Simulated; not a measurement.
# CePd5, r2SCAN: a self-consistent calculation at fixed positions

Program: an electronic-structure code (development build), plane waves with its own PAW datasets. The cell is a known structure type with other elements put in, at an estimated volume. It was generated, and needn't be a real material.

## Input

Lengths are in Å, energies in eV and positions fractional. Keys for the starting density, mixing and convergence are left out.

```yaml
crystal:
  lattice:
    - [5.354251, 0.0, 0.0]
    - [-2.677126, 4.63692, 0.0]
    - [0.0, 0.0, 4.220294]
  atoms:
    - { symbol: Ce, position: [0.0, 0.0, 0.0] }
    - { symbol: Pd, position: [0.3333, 0.6667, 0.0] }
    - { symbol: Pd, position: [0.6666, 0.3333, 0.0] }
    - { symbol: Pd, position: [0.5, 0.0, 0.5] }
    - { symbol: Pd, position: [0.5, 0.5, 0.5] }
    - { symbol: Pd, position: [0.0, 0.5, 0.5] }
kpoints:
  mp_grid: { grid: [4, 4, 4], shift: [0.0, 0.0, 0.5] }
magnetization:
  spin_polarized: false
scf:
  occupations: { method: fermi_dirac }
  lower_state_search: standard
hamiltonian:
  pseudopotentials: { kind: paw }
  xc: r2scan
basis:
  ecutwfc: 500
```

## Result

- Free energy: -41521.3961 eV per cell, -6920.2327 eV per atom (its zero depends on the PAW datasets)
- Energy extrapolated to zero smearing: -41521.2331 eV per cell
- Valence electrons: 102
- k-points at the start of the run: 14
- Spin: not polarised

Electrons near each atom are the smooth valence density's integral over a sphere (radii in Å: Ce 1.40, Pd 1.40). The spheres may overlap, only waves up to 11 Å⁻¹ are summed, and the values aren't ionic charges.

| Atom | Electrons |
|---|---|
| Ce 1 | 9.21 |
| Pd 2 | 17.54 |
| Pd 3 | 17.54 |
| Pd 4 | 17.52 |
| Pd 5 | 17.52 |
| Pd 6 | 17.52 |

Long-wave Fourier components of the smooth valence density, as the integral over the cell of the density times exp(-iG·r), in electrons:

| h k l | d, Å | Re | Im |
|---|---|---|---|
| 0 1 0 | 4.637 | -22.1 | 0.00 |
| 1 0 0 | 4.637 | -22.2 | 0.00 |
| 1 -1 0 | 4.637 | -22.2 | 0.00 |
| 0 0 1 | 4.220 | -7.22 | 0.00 |
| 0 1 1 | 3.121 | 4.82 | 0.00 |
| 0 1 -1 | 3.121 | 4.82 | 0.00 |
| 1 0 1 | 3.121 | 4.81 | 0.00 |
| 1 0 -1 | 3.121 | 4.81 | 0.00 |
| 1 -1 1 | 3.121 | 4.81 | 0.00 |
| 1 -1 -1 | 3.121 | 4.81 | 0.00 |
| 1 1 0 | 2.677 | 14.0 | 0.01 |
| 1 -2 0 | 2.677 | 14.0 | 0.01 |
| 2 -1 0 | 2.677 | 14.0 | 0.01 |
| 0 2 0 | 2.318 | 20.5 | 0.00 |

This state isn't known to be the ground state. Spin polarisation was switched off, and a magnetic state may lie much lower.
